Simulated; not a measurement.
# CaMn2Sb2, a composed functional: a self-consistent calculation at fixed positions

Program: an electronic-structure code (development build), plane waves with its own PAW datasets. The cell is a known structure type with other elements put in, at an estimated volume. It was generated, and needn't be a real material.

## Input

Lengths are in Å, energies in eV and positions fractional. Keys for the starting density, mixing and convergence are left out.

```yaml
crystal:
  lattice:
    - [4.533279, 0.0, 0.0]
    - [-2.26664, 3.925936, 0.0]
    - [0.0, 0.0, 7.373875]
  atoms:
    - { symbol: Ca, position: [0.0, 0.0, 0.0] }
    - { symbol: Mn, position: [0.3333, 0.6667, 0.6315], spin: 4.5 }
    - { symbol: Mn, position: [0.6667, 0.3333, 0.3685], spin: -4.5 }
    - { symbol: Sb, position: [0.3333, 0.6667, 0.246] }
    - { symbol: Sb, position: [0.6667, 0.3333, 0.754] }
kpoints:
  mp_grid: { grid: [5, 5, 3], shift: [0, 0, 0] }
magnetization:
  spin_polarized: true
scf:
  occupations: { method: fermi_dirac }
hamiltonian:
  pseudopotentials: { kind: paw }
  xc: { exchange: pbesol, correlation: pbesol, exx: { coeff: 0.225 } }
basis:
  ecutwfc: 420
```

## Result

- Free energy: -22416.3433 eV per cell, -4483.2687 eV per atom (its zero depends on the PAW datasets)
- Energy extrapolated to zero smearing: -22416.3432 eV per cell
- Valence electrons: 70
- k-points at the start of the run: 24
- Spin: collinear
- Total spin moment of the cell: about 0.0 μB

Electrons near each atom are the smooth valence density's integral over a sphere (radii in Å: Ca 1.40, Mn 1.40, Sb 1.40). The spheres may overlap, only waves up to 11 Å⁻¹ are summed, and the values aren't ionic charges. The spin moments are the program's own, from other spheres that don't overlap.

| Atom | Electrons | Spin moment, μB |
|---|---|---|
| Ca 1 | 8.39 | 0.00 |
| Mn 2 | 13.90 | 4.43 |
| Mn 3 | 13.90 | -4.43 |
| Sb 4 | 13.33 | 0.00 |
| Sb 5 | 13.33 | 0.00 |

Long-wave Fourier components of the smooth valence density, as its integral over the cell times exp(-iG·r), in electrons:

| h k l | d, Å | Re | Im |
|---|---|---|---|
| 0 0 1 | 7.374 | -9.38 | 0.00 |
| 1 0 0 | 3.926 | -15.9 | 0.00 |
| 0 1 0 | 3.926 | -15.9 | 0.00 |
| 1 -1 0 | 3.926 | -15.9 | 0.00 |
| 0 0 2 | 3.687 | -16.2 | 0.00 |
| 1 0 1 | 3.465 | 10.3 | 0.00 |
| 1 0 -1 | 3.465 | 16.6 | 0.00 |
| 0 1 1 | 3.465 | 16.6 | 0.00 |
| 0 1 -1 | 3.465 | 10.3 | 0.00 |
| 1 -1 1 | 3.465 | 16.6 | 0.00 |
| 1 -1 -1 | 3.465 | 10.3 | 0.00 |
| 1 0 2 | 2.688 | -3.37 | 0.00 |
| 1 0 -2 | 2.688 | 31.1 | 0.00 |
| 0 1 2 | 2.688 | 31.1 | 0.00 |

This state isn't known to be the ground state.
